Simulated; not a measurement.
# Sb2Fe4Na6O12, a composed functional: a self-consistent calculation at fixed positions

Program: an electronic-structure code (development build), plane waves with its own PAW datasets. The cell is disordered. It was generated, and needn't be a real material.

## Input

Lengths are in Å, energies in eV and positions fractional. Keys for the starting density, mixing and convergence are left out.

```yaml
crystal:
  lattice:
    - [6.79479, -0.448911, -0.458543]
    - [0.335923, 6.40991, 0.661171]
    - [-0.745325, -0.237904, 6.74443]
  atoms:
    - { symbol: Sb, position: [0.301041, 0.114747, 0.903143] }
    - { symbol: Sb, position: [0.39925, 0.088656, 0.55805] }
    - { symbol: Fe, position: [0.232131, 0.785397, 0.712632] }
    - { symbol: Fe, position: [0.11369, 0.256416, 0.318548] }
    - { symbol: Fe, position: [0.434508, 0.500318, 0.632624] }
    - { symbol: Fe, position: [0.029519, 0.867193, 0.963406] }
    - { symbol: Na, position: [0.155856, 0.481739, 0.980096] }
    - { symbol: Na, position: [0.007626, 0.845758, 0.347926] }
    - { symbol: Na, position: [0.798533, 0.018319, 0.632837] }
    - { symbol: Na, position: [0.502952, 0.310707, 0.236808] }
    - { symbol: Na, position: [0.741874, 0.566202, 0.998612] }
    - { symbol: Na, position: [0.68629, 0.007531, 0.031896] }
    - { symbol: O, position: [0.922057, 0.326573, 0.51154] }
    - { symbol: O, position: [0.903537, 0.355179, 0.749812] }
    - { symbol: O, position: [0.663112, 0.337019, 0.557655] }
    - { symbol: O, position: [0.53889, 0.805341, 0.698347] }
    - { symbol: O, position: [0.132944, 0.543735, 0.515605] }
    - { symbol: O, position: [0.27846, 0.779909, 0.197417] }
    - { symbol: O, position: [0.941687, 0.593239, 0.63114] }
    - { symbol: O, position: [0.818086, 0.167649, 0.319395] }
    - { symbol: O, position: [0.663183, 0.288405, 0.802403] }
    - { symbol: O, position: [0.690644, 0.744514, 0.437922] }
    - { symbol: O, position: [0.780814, 0.517831, 0.388271] }
    - { symbol: O, position: [0.278768, 0.554884, 0.336221] }
kpoints:
  mp_grid: { grid: [3, 3, 3], shift: [0.0, 0.5, 0.0] }
magnetization:
  spin_polarized: false
scf:
  occupations: { method: cold, width: 0.0244 }
  lower_state_search: "off"
hamiltonian:
  pseudopotentials: { kind: paw }
  xc:
    exchange: { pbe: { weight: 1.0, kappa: 0.78, mu: 0.1235 } }
    correlation: { pbe: { weight: 1.0, beta: 0.0559 } }
basis:
  ecutwfc: 420
```

## Result

- Free energy: -46116.8254 eV per cell, -1921.5344 eV per atom (its zero depends on the PAW datasets)
- Energy extrapolated to zero smearing: -46116.8259 eV per cell
- Valence electrons: 220
- k-points at the start of the run: 14
- Spin: not polarised

Electrons near each atom are the smooth valence density's integral over a sphere (radii in Å: Sb 1.40, Fe 1.40, Na 1.40, O 0.95). The spheres may overlap, only waves up to 11 Å⁻¹ are summed, and the values aren't ionic charges.

| Atom | Electrons |
|---|---|
| Sb 1 | 13.36 |
| Sb 2 | 13.40 |
| Fe 3 | 15.88 |
| Fe 4 | 15.60 |
| Fe 5 | 15.74 |
| Fe 6 | 15.56 |
| Na 7 | 8.61 |
| Na 8 | 8.62 |
| Na 9 | 8.71 |
| Na 10 | 8.61 |
| Na 11 | 8.35 |
| Na 12 | 8.54 |
| O 13 | 5.54 |
| O 14 | 5.49 |
| O 15 | 5.55 |
| O 16 | 5.53 |
| O 17 | 5.53 |
| O 18 | 5.40 |
| O 19 | 5.44 |
| O 20 | 5.51 |
| O 21 | 5.52 |
| O 22 | 5.39 |
| O 23 | 5.45 |
| O 24 | 5.50 |

Long-wave Fourier components of the smooth valence density, as its integral over the cell times exp(-iG·r), in electrons:

| h k l | d, Å | Re | Im |
|---|---|---|---|
| 1 0 0 | 6.721 | 9.10 | -17.3 |
| 0 0 1 | 6.675 | -24.9 | 20.3 |
| 0 1 0 | 6.440 | -4.22 | -5.54 |
| 1 0 -1 | 5.207 | 5.17 | 12.2 |
| 0 1 1 | 4.777 | 4.61 | 12.8 |
| 1 -1 0 | 4.673 | -7.57 | -14.9 |
| 1 1 0 | 4.627 | 12.5 | 10.1 |
| 0 1 -1 | 4.505 | 32.0 | 6.39 |
| 1 0 1 | 4.373 | 13.0 | -18.5 |
| 1 -1 -1 | 4.159 | -4.98 | 2.96 |
| 1 1 -1 | 3.947 | -5.23 | -2.60 |
| 1 1 1 | 3.673 | 0.69 | 16.0 |
| 1 -1 1 | 3.565 | 15.8 | -31.7 |
| 2 0 0 | 3.361 | -14.2 | -2.87 |

This state isn't known to be the ground state.
